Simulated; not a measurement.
# Na15S3Co3O6, a composed functional: a self-consistent calculation at fixed positions

Program: an electronic-structure code (development build), plane waves with its own PAW datasets. The cell is a slab in vacuum. It was generated, and needn't be a real material.

## Input

Lengths are in Å, energies in eV and positions fractional. Keys for the starting density, mixing and convergence are left out.

```yaml
crystal:
  lattice:
    - [4.515452, 0.0, 0.0]
    - [-0.15501, -9.178013, 0.0]
    - [0.0, 0.0, 24.631554]
  atoms:
    - { symbol: Na, position: [0.025559, 0.488781, 0.014828] }
    - { symbol: Na, position: [0.966916, 0.207055, 0.171726] }
    - { symbol: Na, position: [0.981909, 0.970711, 0.325068] }
    - { symbol: S, position: [0.555797, 0.331048, 0.096752] }
    - { symbol: S, position: [0.503389, 0.070997, 0.257233] }
    - { symbol: S, position: [0.611493, 0.8044, 0.418987] }
    - { symbol: Na, position: [0.055938, 0.158034, 0.054986] }
    - { symbol: Na, position: [0.977233, 0.903399, 0.221453] }
    - { symbol: Na, position: [0.022615, 0.642716, 0.375669] }
    - { symbol: Na, position: [0.501606, 0.024576, 0.140926] }
    - { symbol: Na, position: [0.523793, 0.76608, 0.299125] }
    - { symbol: Na, position: [0.539745, 0.508873, 0.46741] }
    - { symbol: Na, position: [0.958477, 0.524099, 0.138759] }
    - { symbol: Na, position: [0.024521, 0.254208, 0.301815] }
    - { symbol: Na, position: [0.997847, 0.997501, 0.462754] }
    - { symbol: Na, position: [0.529988, 0.650763, 0.060025] }
    - { symbol: Na, position: [0.535305, 0.386047, 0.223364] }
    - { symbol: Na, position: [0.515067, 0.14591, 0.372301] }
    - { symbol: Co, position: [0.058544, 0.832997, 0.097809] }
    - { symbol: Co, position: [0.024057, 0.565938, 0.264171] }
    - { symbol: Co, position: [0.002922, 0.32761, 0.419842] }
    - { symbol: O, position: [0.97942, 0.026228, 0.131135] }
    - { symbol: O, position: [0.068937, 0.759061, 0.287158] }
    - { symbol: O, position: [0.996532, 0.469727, 0.465108] }
    - { symbol: O, position: [0.048976, 0.678372, 0.064001] }
    - { symbol: O, position: [0.017604, 0.412488, 0.22835] }
    - { symbol: O, position: [0.031783, 0.156322, 0.390554] }
kpoints:
  mp_grid: { grid: [4, 2, 1], shift: [0.0, 0.5, 0.0] }
magnetization:
  spin_polarized: false
scf:
  occupations: { method: fermi_dirac }
  lower_state_search: "off"
hamiltonian:
  pseudopotentials: { kind: paw }
  xc: { exchange: { rpw86: 0.54, rpbe: 0.46 }, correlation: pbesol }
basis:
  ecutwfc: 420
```

## Result

- Free energy: -44043.9007 eV per cell, -1631.2556 eV per atom (its zero depends on the PAW datasets)
- Energy extrapolated to zero smearing: -44043.4319 eV per cell
- Valence electrons: 240
- k-points at the start of the run: 4
- Spin: not polarised

Electrons near each atom are the smooth valence density's integral over a sphere (radii in Å: Na 1.40, S 1.32, Co 1.39, O 0.95). The spheres may overlap, only waves up to 11 Å⁻¹ are summed, and the values aren't ionic charges.

| Atom | Electrons |
|---|---|
| Na 1 | 8.34 |
| Na 2 | 8.66 |
| Na 3 | 8.43 |
| S 4 | 5.25 |
| S 5 | 5.32 |
| S 6 | 5.24 |
| Na 7 | 8.30 |
| Na 8 | 8.45 |
| Na 9 | 8.34 |
| Na 10 | 8.45 |
| Na 11 | 8.49 |
| Na 12 | 8.37 |
| Na 13 | 8.35 |
| Na 14 | 8.38 |
| Na 15 | 8.26 |
| Na 16 | 8.40 |
| Na 17 | 8.41 |
| Na 18 | 8.39 |
| Co 19 | 17.31 |
| Co 20 | 17.45 |
| Co 21 | 17.54 |
| O 22 | 5.65 |
| O 23 | 5.66 |
| O 24 | 5.60 |
| O 25 | 5.76 |
| O 26 | 5.75 |
| O 27 | 5.69 |

Long-wave Fourier components of the smooth valence density, as its integral over the cell times exp(-iG·r), in electrons:

| h k l | d, Å | Re | Im |
|---|---|---|---|
| 0 0 1 | 24.632 | 0.08 | -159 |
| 0 0 2 | 12.316 | -9.93 | -0.63 |
| 0 1 0 | 9.178 | -11.3 | -2.12 |
| 0 1 1 | 8.600 | 2.72 | 16.4 |
| 0 1 -1 | 8.600 | 4.06 | 16.2 |
| 0 0 3 | 8.210 | 0.35 | -50.9 |
| 0 1 2 | 7.359 | 2.04 | -8.90 |
| 0 1 -2 | 7.359 | -21.9 | 4.32 |
| 0 0 4 | 6.158 | -4.59 | -7.19 |
| 0 1 3 | 6.119 | -7.71 | 4.07 |
| 0 1 -3 | 6.119 | 2.00 | 21.5 |
| 0 1 4 | 5.114 | 0.08 | -0.98 |
| 0 1 -4 | 5.114 | -72.6 | 15.1 |
| 0 0 5 | 4.926 | -17.8 | -46.0 |

This state isn't known to be the ground state.
